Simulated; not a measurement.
# Ni8W2, PBE: a self-consistent calculation at fixed positions

Program: an electronic-structure code (development build), plane waves with its own PAW datasets. The cell is a slab in vacuum. It was generated, and needn't be a real material.

## Input

Lengths are in Å, energies in eV and positions fractional. Keys for the starting density, mixing and convergence are left out.

```yaml
crystal:
  lattice:
    - [4.190688, 0.0, 0.0]
    - [0.809785, -4.343653, 0.0]
    - [0.0, 0.0, 13.446468]
  atoms:
    - { symbol: Ni, position: [0.374581, 0.581439, 0.203332] }
    - { symbol: Ni, position: [0.131197, 0.290864, 0.431098] }
    - { symbol: Ni, position: [0.744167, 0.332049, 0.080686] }
    - { symbol: Ni, position: [0.415883, 0.059392, 0.284038] }
    - { symbol: Ni, position: [0.261706, 0.02931, 0.119527] }
    - { symbol: Ni, position: [0.048947, 0.8471, 0.349941] }
    - { symbol: Ni, position: [0.200291, 0.594656, 0.043467] }
    - { symbol: Ni, position: [0.931272, 0.330492, 0.239139] }
    - { symbol: W, position: [0.777775, 0.83037, 0.163548] }
    - { symbol: W, position: [0.610294, 0.548284, 0.388218] }
kpoints:
  mp_grid: { grid: [5, 4, 1], shift: [0.0, 0.0, 0.0] }
magnetization:
  spin_polarized: false
scf:
  occupations: { method: fermi_dirac, width: 0.0259 }
  lower_state_search: "off"
hamiltonian:
  pseudopotentials: { kind: paw }
  xc: pbe
basis:
  ecutwfc: 420
```

## Result

- Free energy: -67479.1999 eV per cell, -6747.9200 eV per atom (its zero depends on the PAW datasets)
- Energy extrapolated to zero smearing: -67479.1883 eV per cell
- Valence electrons: 172
- k-points at the start of the run: 11
- Spin: not polarised

Electrons near each atom are the smooth valence density's integral over a sphere (radii in Å: Ni 1.38, W 1.40). The spheres may overlap, only waves up to 11 Å⁻¹ are summed, and the values aren't ionic charges.

| Atom | Electrons |
|---|---|
| Ni 1 | 18.55 |
| Ni 2 | 17.73 |
| Ni 3 | 17.96 |
| Ni 4 | 18.42 |
| Ni 5 | 18.43 |
| Ni 6 | 18.07 |
| Ni 7 | 17.73 |
| Ni 8 | 18.37 |
| W 9 | 12.96 |
| W 10 | 12.33 |

Long-wave Fourier components of the smooth valence density, as the integral over the cell of the density times exp(-iG·r), in electrons:

| h k l | d, Å | Re | Im |
|---|---|---|---|
| 0 0 1 | 13.447 | 18.3 | -119 |
| 0 0 2 | 6.723 | -19.7 | -14.5 |
| 0 0 3 | 4.482 | 1.47 | -30.7 |
| 0 1 0 | 4.344 | -11.5 | -9.80 |
| 0 1 1 | 4.133 | -12.0 | 4.83 |
| 0 1 -1 | 4.133 | -2.72 | 5.64 |
| 1 0 0 | 4.120 | 12.3 | -27.0 |
| 1 0 1 | 3.939 | -22.7 | -3.38 |
| 1 0 -1 | 3.939 | 7.08 | 3.99 |
| 0 1 2 | 3.648 | -17.4 | 0.66 |
| 0 1 -2 | 3.648 | -15.1 | -9.37 |
| 1 0 2 | 3.513 | 14.0 | 6.31 |
| 1 0 -2 | 3.513 | 7.63 | -15.3 |
| 0 0 4 | 3.362 | -11.8 | -6.22 |

This state isn't known to be the ground state. Spin polarisation was switched off, and a magnetic state may lie much lower.
